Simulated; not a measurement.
# Os8, RPBE: a self-consistent calculation at fixed positions

Program: an electronic-structure code (development build), plane waves with its own PAW datasets. The cell is strained, with displaced atoms. It was generated, and needn't be a real material.

## Input

Lengths are in Å, energies in eV and positions fractional. Keys for the starting density, mixing and convergence are left out.

```yaml
crystal:
  lattice:
    - [-1.948382, 3.891214, 1.939772]
    - [3.917966, 0.005238, 3.890269]
    - [3.90754, 3.888769, 0.015664]
  atoms:
    - { symbol: Os, position: [0.999667, 0.985142, 0.962707] }
    - { symbol: Os, position: [0.048665, 0.042747, 0.495223] }
    - { symbol: Os, position: [0.009675, 0.482956, 0.945405] }
    - { symbol: Os, position: [0.007311, 0.442484, 0.503696] }
    - { symbol: Os, position: [0.512967, 0.788743, 0.946517] }
    - { symbol: Os, position: [0.52161, 0.683986, 0.554672] }
    - { symbol: Os, position: [0.506681, 0.236726, 0.040701] }
    - { symbol: Os, position: [0.536882, 0.231119, 0.494421] }
kpoints:
  mp_grid: { grid: [4, 4, 4], shift: [0.0, 0.0, 0.0] }
magnetization:
  spin_polarized: false
scf:
  occupations: { method: fermi_dirac }
  lower_state_search: "off"
hamiltonian:
  pseudopotentials: { kind: paw }
  xc: rpbe
basis:
  ecutwfc: 420
```

## Result

- Free energy: -91176.6209 eV per cell, -11397.0776 eV per atom (its zero depends on the PAW datasets)
- Energy extrapolated to zero smearing: -91176.5055 eV per cell
- Valence electrons: 128
- k-points at the start of the run: 36
- Spin: not polarised

Electrons near each atom are the smooth valence density's integral over a sphere (radii in Å: Os 1.40). The spheres may overlap, only waves up to 11 Å⁻¹ are summed, and the values aren't ionic charges.

| Atom | Electrons |
|---|---|
| Os 1 | 15.22 |
| Os 2 | 15.57 |
| Os 3 | 15.14 |
| Os 4 | 15.41 |
| Os 5 | 15.16 |
| Os 6 | 15.08 |
| Os 7 | 15.20 |
| Os 8 | 15.35 |

Long-wave Fourier components of the smooth valence density, as its integral over the cell times exp(-iG·r), in electrons:

| h k l | d, Å | Re | Im |
|---|---|---|---|
| 0 1 1 | 4.716 | -4.11 | 5.69 |
| 0 1 0 | 4.687 | 0.86 | -9.21 |
| 1 0 0 | 4.490 | -0.12 | 1.02 |
| 0 0 1 | 4.482 | -1.38 | 11.5 |
| 1 0 1 | 3.889 | -0.90 | 2.71 |
| 1 -1 0 | 3.578 | -0.18 | 3.67 |
| 1 1 1 | 3.573 | 3.55 | 7.75 |
| 1 -1 -1 | 3.004 | 4.40 | -1.84 |
| 1 1 0 | 2.986 | -0.79 | -6.56 |
| 0 2 1 | 2.761 | -0.11 | 14.7 |
| 1 0 -1 | 2.746 | 0.01 | -1.12 |
| 0 1 2 | 2.635 | -1.61 | -5.63 |
| 1 1 2 | 2.635 | 3.49 | -6.74 |
| 1 -1 1 | 2.626 | -11.0 | -1.29 |

This state isn't known to be the ground state.
